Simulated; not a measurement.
# AlYGe, a composed functional: a self-consistent calculation at fixed positions

Program: an electronic-structure code (development build), plane waves with its own PAW datasets. The cell is a known structure type with other elements put in, then strained and with its atoms displaced. It was generated, and needn't be a real material.

## Input

Lengths are in Å, energies in eV and positions fractional. Keys for the starting density, mixing and convergence are left out.

```yaml
crystal:
  lattice:
    - [-0.00767, 3.249949, 3.322353]
    - [3.340624, 0.025677, 3.289005]
    - [3.380959, 3.256938, -0.014659]
  atoms:
    - { symbol: Al, position: [0.004817, 0.994318, 0.001213] }
    - { symbol: "Y", position: [0.489862, 0.506429, 0.505344] }
    - { symbol: Ge, position: [0.255075, 0.258286, 0.251509] }
kpoints:
  mp_grid: { grid: [5, 5, 5], shift: [0.5, 0.0, 0.0] }
magnetization:
  spin_polarized: false
scf:
  occupations: { method: methfessel_paxton, width: 0.0354 }
  lower_state_search: "off"
hamiltonian:
  pseudopotentials: { kind: paw }
  xc: { exchange: r2scan, correlation: pbesol }
basis:
  ecutwfc: 500
```

## Result

- Free energy: -8717.9130 eV per cell, -2905.9710 eV per atom (its zero depends on the PAW datasets)
- Energy extrapolated to zero smearing: -8717.9130 eV per cell
- Valence electrons: 28
- k-points at the start of the run: 63
- Spin: not polarised

Electrons near each atom are the smooth valence density's integral over a sphere (radii in Å: Al 1.40, Y 1.40, Ge 1.40). The spheres may overlap, only waves up to 11 Å⁻¹ are summed, and the values aren't ionic charges.

| Atom | Electrons |
|---|---|
| Al 1 | 1.85 |
| Y 2 | 8.87 |
| Ge 3 | 13.07 |

Long-wave Fourier components of the smooth valence density, as its integral over the cell times exp(-iG·r), in electrons:

| h k l | d, Å | Re | Im |
|---|---|---|---|
| 0 0 1 | 3.839 | -5.69 | -10.7 |
| 1 0 0 | 3.829 | -5.91 | -11.4 |
| 1 1 1 | 3.818 | -4.54 | 11.0 |
| 0 1 0 | 3.778 | -6.09 | -10.6 |
| 0 1 1 | 3.364 | -3.76 | 0.23 |
| 1 1 0 | 3.313 | -3.80 | 1.02 |
| 1 0 1 | 3.240 | -3.92 | 0.58 |
| 1 0 -1 | 2.378 | 12.2 | 0.18 |
| 1 1 2 | 2.346 | 11.9 | -1.01 |
| 1 2 1 | 2.344 | 11.9 | -1.38 |
| 2 1 1 | 2.323 | 11.8 | -0.83 |
| 1 -1 0 | 2.322 | 11.9 | 0.54 |
| 0 1 -1 | 2.310 | 11.8 | -0.37 |
| 0 1 2 | 2.031 | -2.58 | 7.58 |

This state isn't known to be the ground state.
